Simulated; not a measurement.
# H4O4Sn4I4, r2SCAN: a self-consistent calculation at fixed positions

Program: an electronic-structure code (development build), plane waves with its own PAW datasets. The cell is a known structure type with other elements put in, then strained and with its atoms displaced. It was generated, and needn't be a real material.

## Input

Lengths are in Å, energies in eV and positions fractional. Keys for the starting density, mixing and convergence are left out.

```yaml
crystal:
  lattice:
    - [7.542738, 0.009385, 0.022413]
    - [0.005191, 4.167082, -0.021143]
    - [0.030391, -0.051827, 10.386783]
  atoms:
    - { symbol: H, position: [0.294061, 0.247104, 0.3863] }
    - { symbol: H, position: [0.197927, 0.751746, 0.886543] }
    - { symbol: H, position: [0.797134, 0.246043, 0.112595] }
    - { symbol: H, position: [0.702718, 0.75298, 0.611501] }
    - { symbol: O, position: [0.380253, 0.243254, 0.461407] }
    - { symbol: O, position: [0.12156, 0.750341, 0.961735] }
    - { symbol: O, position: [0.880936, 0.251259, 0.039576] }
    - { symbol: O, position: [0.617761, 0.749139, 0.53964] }
    - { symbol: Sn, position: [0.192933, 0.252664, 0.08151] }
    - { symbol: Sn, position: [0.304163, 0.757516, 0.581795] }
    - { symbol: Sn, position: [0.694624, 0.255665, 0.416301] }
    - { symbol: Sn, position: [0.807317, 0.752104, 0.918258] }
    - { symbol: I, position: [0.052839, 0.751901, 0.320016] }
    - { symbol: I, position: [0.44619, 0.246972, 0.818716] }
    - { symbol: I, position: [0.551192, 0.748392, 0.178848] }
    - { symbol: I, position: [0.947549, 0.255383, 0.681221] }
kpoints:
  mp_grid: { grid: [3, 4, 2], shift: [0.5, 0.5, 0.5] }
magnetization:
  spin_polarized: false
scf:
  occupations: { method: fermi_dirac }
  lower_state_search: "off"
hamiltonian:
  pseudopotentials: { kind: paw }
  xc: r2scan
basis:
  ecutwfc: 500
```

## Result

- Free energy: -56608.3677 eV per cell, -3538.0230 eV per atom (its zero depends on the PAW datasets)
- Energy extrapolated to zero smearing: -56608.3677 eV per cell
- Valence electrons: 152
- k-points at the start of the run: 12
- Spin: not polarised

Electrons near each atom are the smooth valence density's integral over a sphere (radii in Å: H 0.66, O 0.95, Sn 1.40, I 1.40). The spheres may overlap, only waves up to 11 Å⁻¹ are summed, and the values aren't ionic charges.

| Atom | Electrons |
|---|---|
| H 1 | 0.93 |
| H 2 | 1.05 |
| H 3 | 1.01 |
| H 4 | 1.00 |
| O 5 | 5.76 |
| O 6 | 5.81 |
| O 7 | 5.80 |
| O 8 | 5.79 |
| Sn 9 | 11.90 |
| Sn 10 | 11.90 |
| Sn 11 | 11.89 |
| Sn 12 | 11.90 |
| I 13 | 15.12 |
| I 14 | 15.11 |
| I 15 | 15.11 |
| I 16 | 15.11 |

Long-wave Fourier components of the smooth valence density, as its integral over the cell times exp(-iG·r), in electrons:

| h k l | d, Å | Re | Im |
|---|---|---|---|
| 0 0 1 | 10.386 | 0.19 | 0.03 |
| 1 0 0 | 7.543 | 0.30 | -0.43 |
| 1 0 1 | 6.120 | 7.30 | 0.14 |
| 1 0 -1 | 6.086 | 6.97 | 0.04 |
| 0 0 2 | 5.193 | 6.75 | -0.13 |
| 1 0 2 | 4.289 | -10.8 | 0.17 |
| 1 0 -2 | 4.266 | 10.9 | -0.50 |
| 0 1 0 | 4.167 | 0.13 | 0.02 |
| 0 1 -1 | 3.881 | -18.7 | -0.27 |
| 0 1 1 | 3.854 | 18.2 | 0.31 |
| 2 0 0 | 3.771 | 8.13 | 0.12 |
| 1 1 0 | 3.651 | -0.38 | -1.01 |
| 1 -1 0 | 3.643 | -0.71 | -0.85 |
| 2 0 1 | 3.552 | -31.5 | 0.10 |

This state isn't known to be the ground state.
